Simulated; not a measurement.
# Rh4N4O2, a composed functional +U: a self-consistent calculation at fixed positions

Program: an electronic-structure code (development build), plane waves with its own PAW datasets. The cell is a known structure type with other elements put in, at an estimated volume. It was generated, and needn't be a real material.

## Input

Lengths are in Å, energies in eV and positions fractional. Keys for the starting density, mixing and convergence are left out.

```yaml
crystal:
  lattice:
    - [4.3730922, 2.69979849, 0.0]
    - [4.3730922, -2.69979849, 0.0]
    - [0.0, 0.0, -4.79223675]
  atoms:
    - { symbol: Rh, position: [0.321, 0.027, 0.659], spin: 1.0 }
    - { symbol: Rh, position: [0.679, 0.973, 0.159], spin: 1.0 }
    - { symbol: Rh, position: [0.973, 0.679, 0.659], spin: 1.0 }
    - { symbol: Rh, position: [0.027, 0.321, 0.159], spin: 1.0 }
    - { symbol: "N", position: [0.342, 0.066, 0.319] }
    - { symbol: "N", position: [0.658, 0.934, 0.819] }
    - { symbol: "N", position: [0.934, 0.658, 0.319] }
    - { symbol: "N", position: [0.066, 0.342, 0.819] }
    - { symbol: O, position: [0.259, 0.741, 0.77] }
    - { symbol: O, position: [0.741, 0.259, 0.27] }
kpoints:
  mp_grid: { grid: [4, 4, 4], shift: [0.5, 0.5, 0.0] }
magnetization:
  spin_polarized: true
scf:
  occupations: { method: fermi_dirac }
  lower_state_search: "off"
hamiltonian:
  pseudopotentials: { kind: paw }
  xc:
    exchange: { pbe: { weight: 1.0, kappa: 0.655, mu: 0.1967 } }
    correlation: { pbe: 1.0 }
  hubbard: { projectors: atomic, sites: [{ species: Rh, l: d, u_eff: 2.17 }] }
basis:
  ecutwfc: 420
```

## Result

- Free energy: -28166.1611 eV per cell, -2816.6161 eV per atom (its zero depends on the PAW datasets)
- Energy extrapolated to zero smearing: -28166.0976 eV per cell
- Valence electrons: 100
- k-points at the start of the run: 18
- Spin: collinear, with every site's spin moment under 0.01 μB

Electrons near each atom are the smooth valence density's integral over a sphere (radii in Å: Rh 1.40, N 1.02, O 0.95). The spheres may overlap, only waves up to 11 Å⁻¹ are summed, and the values aren't ionic charges.

| Atom | Electrons |
|---|---|
| Rh 1 | 18.78 |
| Rh 2 | 18.78 |
| Rh 3 | 18.78 |
| Rh 4 | 18.78 |
| N 5 | 5.79 |
| N 6 | 5.79 |
| N 7 | 5.79 |
| N 8 | 5.79 |
| O 9 | 5.97 |
| O 10 | 5.97 |

Long-wave Fourier components of the smooth valence density, as its integral over the cell times exp(-iG·r), in electrons:

| h k l | d, Å | Re | Im |
|---|---|---|---|
| 0 1 0 | 4.595 | 17.5 | 0.00 |
| 1 0 0 | 4.595 | 17.5 | 0.00 |
| 1 1 0 | 4.373 | -34.2 | 0.00 |
| 0 1 1 | 3.317 | -20.4 | -9.15 |
| 0 1 -1 | 3.317 | 20.4 | -9.15 |
| 1 0 1 | 3.317 | 20.4 | 9.15 |
| 1 0 -1 | 3.317 | -20.4 | 9.15 |
| 1 -1 0 | 2.700 | -20.7 | 0.00 |
| 1 2 0 | 2.565 | -28.3 | 0.00 |
| 2 1 0 | 2.565 | -28.3 | 0.00 |
| 0 0 2 | 2.396 | -28.4 | -20.9 |
| 1 -1 1 | 2.352 | 16.6 | 21.9 |
| 1 -1 -1 | 2.352 | -16.6 | 21.9 |
| 0 2 0 | 2.297 | -0.51 | 0.00 |

This state isn't known to be the ground state.
